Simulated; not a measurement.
# Si2O7Cu2, a composed functional: a self-consistent calculation at fixed positions

Program: an electronic-structure code (development build), plane waves with its own PAW datasets. The cell is a known structure type with other elements put in, at an estimated volume. It was generated, and needn't be a real material.

## Input

Lengths are in Å, energies in eV and positions fractional. Keys for the starting density, mixing and convergence are left out.

```yaml
crystal:
  lattice:
    - [3.35979024, 3.99513403, 0.0]
    - [3.35979024, -3.99513403, 0.0]
    - [1.45520693, 0.0, -4.262441]
  atoms:
    - { symbol: Si, position: [0.1998, 0.1998, 0.0883] }
    - { symbol: Si, position: [0.8002, 0.8002, 0.9117] }
    - { symbol: O, position: [0.0, 0.0, 0.0] }
    - { symbol: O, position: [0.3568, 0.0502, 0.2708] }
    - { symbol: O, position: [0.9498, 0.6432, 0.7292] }
    - { symbol: O, position: [0.6432, 0.9498, 0.7292] }
    - { symbol: O, position: [0.0502, 0.3568, 0.2708] }
    - { symbol: O, position: [0.3759, 0.3759, 0.7839] }
    - { symbol: O, position: [0.6241, 0.6241, 0.2161] }
    - { symbol: Cu, position: [0.3122, 0.6878, 0.5] }
    - { symbol: Cu, position: [0.6878, 0.3122, 0.5] }
kpoints:
  mp_grid: { grid: [4, 4, 4], shift: [0.5, 0.5, 0.0] }
magnetization:
  spin_polarized: false
scf:
  occupations: { method: methfessel_paxton, width: 0.0186 }
  lower_state_search: "off"
hamiltonian:
  pseudopotentials: { kind: paw }
  xc: { exchange: r2scan, correlation: pbe }
basis:
  ecutwfc: 500
```

## Result

- Free energy: -18517.2549 eV per cell, -1683.3868 eV per atom (its zero depends on the PAW datasets)
- Energy extrapolated to zero smearing: -18517.2549 eV per cell
- Valence electrons: 88
- k-points at the start of the run: 22
- Spin: not polarised

Electrons near each atom are the smooth valence density's integral over a sphere (radii in Å: Si 1.40, O 0.95, Cu 1.40). The spheres may overlap, only waves up to 11 Å⁻¹ are summed, and the values aren't ionic charges.

| Atom | Electrons |
|---|---|
| Si 1 | 10.03 |
| Si 2 | 10.03 |
| O 3 | 6.20 |
| O 4 | 5.93 |
| O 5 | 5.93 |
| O 6 | 5.93 |
| O 7 | 5.93 |
| O 8 | 5.94 |
| O 9 | 5.94 |
| Cu 10 | 18.85 |
| Cu 11 | 18.85 |

Long-wave Fourier components of the smooth valence density, as its integral over the cell times exp(-iG·r), in electrons:

| h k l | d, Å | Re | Im |
|---|---|---|---|
| 0 1 0 | 4.976 | -9.97 | 0.00 |
| 1 0 0 | 4.976 | -9.97 | 0.00 |
| 0 0 1 | 4.262 | -24.4 | 0.00 |
| 1 -1 0 | 3.995 | -10.8 | 0.00 |
| 0 1 1 | 3.737 | 10.2 | 0.00 |
| 1 0 1 | 3.737 | 10.2 | 0.00 |
| 1 1 0 | 3.180 | 16.7 | 0.00 |
| 1 1 1 | 3.067 | -43.2 | 0.00 |
| 1 -1 1 | 2.915 | 28.8 | 0.00 |
| 1 -1 -1 | 2.915 | 28.8 | 0.00 |
| 0 1 -1 | 2.896 | 18.4 | 0.00 |
| 1 0 -1 | 2.896 | 18.4 | 0.00 |
| 0 2 0 | 2.488 | -10.7 | 0.00 |
| 2 0 0 | 2.488 | -10.7 | 0.00 |

This state isn't known to be the ground state.
